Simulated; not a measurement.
# Sb2Fe2Se6, HSE06: a self-consistent calculation at fixed positions

Program: an electronic-structure code (development build), plane waves with its own PAW datasets. The cell is a known structure type with other elements put in, at an estimated volume. It was generated, and needn't be a real material.

## Input

Lengths are in Å, energies in eV and positions fractional. Keys for the starting density, mixing and convergence are left out.

```yaml
crystal:
  lattice:
    - [6.551288, 0.0, 0.0]
    - [-3.275644, 5.673583, 0.0]
    - [-3.275644, 1.891194, 6.901597]
  atoms:
    - { symbol: Sb, position: [0.5569, 0.4431, 0.6707] }
    - { symbol: Fe, position: [0.8313, 0.1687, 0.4939] }
    - { symbol: Fe, position: [0.1658, 0.8342, 0.4974] }
    - { symbol: Se, position: [0.5697, 0.0582, 0.7438] }
    - { symbol: Se, position: [0.9418, 0.7677, 0.7438] }
    - { symbol: Se, position: [0.2323, 0.4303, 0.7438] }
    - { symbol: Sb, position: [0.4437, 0.5563, 0.3311] }
    - { symbol: Se, position: [0.4115, 0.917, 0.24] }
    - { symbol: Se, position: [0.083, 0.2545, 0.24] }
    - { symbol: Se, position: [0.7455, 0.5885, 0.24] }
kpoints:
  mp_grid: { grid: [2, 2, 2], shift: [0, 0, 0] }
magnetization:
  spin_polarized: false
scf:
  occupations: { method: fermi_dirac }
hamiltonian:
  pseudopotentials: { kind: paw }
  xc: hse06
basis:
  ecutwfc: 420
```

## Result

The hybrid ran on the mesh above. Its free energy and density were then corrected to a 4×4×3 mesh, by adding the change that a PBE run showed between the two meshes.

- Free energy: -54753.9104 eV per cell, -5475.3910 eV per atom (its zero depends on the PAW datasets)
- Valence electrons: 158
- k-points at the start of the run: 4
- Spin: not polarised

Electrons near each atom are the smooth valence density's integral over a sphere (radii in Å: Sb 1.40, Fe 1.40, Se 1.40). The spheres may overlap, only waves up to 11 Å⁻¹ are summed, and the values aren't ionic charges.

| Atom | Electrons |
|---|---|
| Sb 1 | 13.65 |
| Fe 2 | 14.95 |
| Fe 3 | 15.07 |
| Se 4 | 15.06 |
| Se 5 | 15.06 |
| Se 6 | 15.06 |
| Sb 7 | 13.94 |
| Se 8 | 15.18 |
| Se 9 | 15.18 |
| Se 10 | 15.18 |

Long-wave Fourier components of the smooth valence density, as its integral over the cell times exp(-iG·r), in electrons:

| h k l | d, Å | Re | Im |
|---|---|---|---|
| 0 0 1 | 6.902 | -41.2 | -0.76 |
| 0 1 0 | 5.472 | -7.10 | 3.20 |
| 1 0 0 | 5.472 | -7.10 | -3.20 |
| 1 -1 -1 | 5.472 | -7.10 | 3.20 |
| 0 1 1 | 4.975 | 1.34 | 1.65 |
| 1 0 -1 | 4.975 | 1.34 | -1.65 |
| 1 -1 0 | 4.975 | 1.34 | 1.65 |
| 0 1 -1 | 3.824 | -6.97 | -1.51 |
| 1 0 1 | 3.824 | -6.97 | 1.51 |
| 1 -1 -2 | 3.824 | -6.97 | -1.51 |
| 0 0 2 | 3.451 | -56.2 | -5.76 |
| 0 1 2 | 3.345 | 15.0 | -2.31 |
| 1 0 -2 | 3.345 | 15.0 | 2.31 |
| 1 -1 1 | 3.345 | 15.0 | -2.31 |

This state isn't known to be the ground state.
